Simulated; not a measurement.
# Fe2P2O6, PBE +U: a self-consistent calculation at fixed positions

Program: an electronic-structure code (development build), plane waves with its own PAW datasets. The cell is a known structure type with other elements put in, at an estimated volume. It was generated, and needn't be a real material.

## Input

Lengths are in Å, energies in eV and positions fractional. Keys for the starting density, mixing and convergence are left out.

```yaml
crystal:
  lattice:
    - [4.99065604, 0.0, 0.0]
    - [-2.49532802, 4.32203703, 0.0]
    - [-2.49532802, 1.44067564, 5.17090503]
  atoms:
    - { symbol: Fe, position: [0.0, 0.0, 0.0], spin: 4.0 }
    - { symbol: Fe, position: [0.5, 0.5, 0.5], spin: -4.0 }
    - { symbol: P, position: [0.25, 0.75, 0.75], spin: 0.0 }
    - { symbol: P, position: [0.75, 0.25, 0.25], spin: 0.0 }
    - { symbol: O, position: [0.5279, 0.75, 0.75], spin: 0.0 }
    - { symbol: O, position: [0.25, 0.0279, 0.75], spin: 0.0 }
    - { symbol: O, position: [0.9721, 0.4721, 0.75], spin: 0.0 }
    - { symbol: O, position: [0.4721, 0.25, 0.25], spin: 0.0 }
    - { symbol: O, position: [0.75, 0.9721, 0.25], spin: 0.0 }
    - { symbol: O, position: [0.0279, 0.5279, 0.25], spin: 0.0 }
kpoints:
  mp_grid: { grid: [4, 4, 4], shift: [0.0, 0.0, 0.0] }
magnetization:
  spin_polarized: true
scf:
  occupations: { method: fermi_dirac }
hamiltonian:
  pseudopotentials: { kind: paw }
  xc: pbe
  hubbard: { projectors: atomic, sites: [{ species: Fe, l: d, u_eff: 6.17 }] }
basis:
  ecutwfc: 420
```

## Result

- Free energy: -13867.3069 eV per cell, -1386.7307 eV per atom (its zero depends on the PAW datasets)
- Energy extrapolated to zero smearing: -13867.2986 eV per cell
- Valence electrons: 78
- k-points at the start of the run: 36 (the crystal's symmetry wasn't imposed)
- Spin: collinear
- Total spin moment of the cell: about 0.0 μB

Electrons near each atom are the smooth valence density's integral over a sphere (radii in Å: Fe 1.40, P 1.39, O 0.95). The spheres may overlap, only waves up to 11 Å⁻¹ are summed, and the values aren't ionic charges. The spin moments are the program's own, from other spheres that don't overlap.

| Atom | Electrons | Spin moment, μB |
|---|---|---|
| Fe 1 | 15.37 | 2.68 |
| Fe 2 | 15.37 | -2.68 |
| P 3 | 10.89 | 0.00 |
| P 4 | 10.89 | 0.00 |
| O 5 | 6.05 | 0.00 |
| O 6 | 6.04 | 0.00 |
| O 7 | 6.04 | 0.00 |
| O 8 | 6.05 | 0.00 |
| O 9 | 6.04 | 0.00 |
| O 10 | 6.04 | 0.00 |

Long-wave Fourier components of the smooth valence density, as its integral over the cell times exp(-iG·r), in electrons:

| h k l | d, Å | Re | Im |
|---|---|---|---|
| 1 0 -1 | 3.776 | 14.5 | 0.00 |
| 1 -1 0 | 3.776 | 14.5 | 0.00 |
| 0 1 1 | 3.776 | 14.4 | 0.00 |
| 0 1 -1 | 2.886 | 31.3 | 0.00 |
| 1 0 1 | 2.886 | 31.3 | 0.00 |
| 1 -1 -2 | 2.886 | 31.3 | 0.00 |
| 0 0 2 | 2.586 | -5.65 | 0.00 |
| 1 0 -2 | 2.520 | -0.10 | 0.00 |
| 1 -1 1 | 2.520 | 0.10 | 0.00 |
| 1 1 0 | 2.495 | 12.4 | 0.00 |
| 1 -2 -1 | 2.495 | 12.4 | 0.00 |
| 2 -1 -1 | 2.495 | 12.4 | 0.00 |
| 1 1 -1 | 2.247 | -16.3 | 0.00 |
| 1 -2 0 | 2.247 | 16.3 | 0.00 |

This state isn't known to be the ground state.
